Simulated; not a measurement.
# InSiTe3, r2SCAN with spin-orbit coupling: a self-consistent calculation at fixed positions

Program: an electronic-structure code (development build), plane waves with its own PAW datasets. The cell is strained, with displaced atoms. It was generated, and needn't be a real material.

## Input

Lengths are in Å, energies in eV and positions fractional. Keys for the starting density, mixing and convergence are left out.

```yaml
crystal:
  lattice:
    - [3.557016, 6.052335, 0.040915]
    - [-3.642857, 6.101896, 0.116827]
    - [-0.076547, 0.091836, 7.170609]
  atoms:
    - { symbol: In, position: [0.315073, 0.309148, 0.493742] }
    - { symbol: Si, position: [0.018868, 0.981163, 0.341033] }
    - { symbol: Te, position: [0.011367, 0.663973, 0.214545] }
    - { symbol: Te, position: [0.294654, 0.022739, 0.206406] }
    - { symbol: Te, position: [0.72652, 0.268555, 0.266136] }
kpoints:
  mp_grid: { grid: [3, 3, 3], shift: [0.5, 0.5, 0.0] }
magnetization:
  noncollinear: true
  spin_orbit: true
scf:
  occupations: { method: fermi_dirac }
hamiltonian:
  pseudopotentials: { kind: paw_fr }
  xc: r2scan
basis:
  ecutwfc: 500
```

## Result

- Free energy: -27188.8734 eV per cell, -5437.7747 eV per atom (its zero depends on the PAW datasets)
- Energy extrapolated to zero smearing: -27188.8051 eV per cell
- Valence electrons: 65
- k-points at the start of the run: 14
- Spin: spinor wavefunctions, with every site's spin moment under 0.01 μB

Electrons near each atom are the smooth valence density's integral over a sphere (radii in Å: In 1.40, Si 1.40, Te 1.40). The spheres may overlap, only waves up to 11 Å⁻¹ are summed, and the values aren't ionic charges.

| Atom | Electrons |
|---|---|
| In 1 | 11.28 |
| Si 2 | 3.84 |
| Te 3 | 14.08 |
| Te 4 | 14.21 |
| Te 5 | 14.31 |

Long-wave Fourier components of the smooth valence density, as the integral over the cell of the density times exp(-iG·r), in electrons:

| h k l | d, Å | Re | Im |
|---|---|---|---|
| 0 0 1 | 7.168 | -7.58 | -45.3 |
| 0 1 0 | 6.230 | 3.75 | -13.8 |
| 1 0 0 | 6.157 | 6.34 | -11.0 |
| 1 1 0 | 6.075 | -3.16 | 7.91 |
| 0 1 1 | 4.777 | 0.86 | 6.40 |
| 1 1 1 | 4.694 | 2.59 | -11.3 |
| 1 0 -1 | 4.682 | 5.52 | 13.4 |
| 1 0 1 | 4.659 | 4.12 | -4.27 |
| 0 1 -1 | 4.631 | 8.24 | 18.3 |
| 1 1 -1 | 4.577 | 1.57 | -4.02 |
| 1 -1 0 | 3.599 | -7.95 | -23.0 |
| 0 0 2 | 3.584 | -21.7 | -5.84 |
| 1 2 0 | 3.550 | -2.97 | -25.2 |
| 2 1 0 | 3.510 | -4.66 | 30.1 |

This state isn't known to be the ground state.
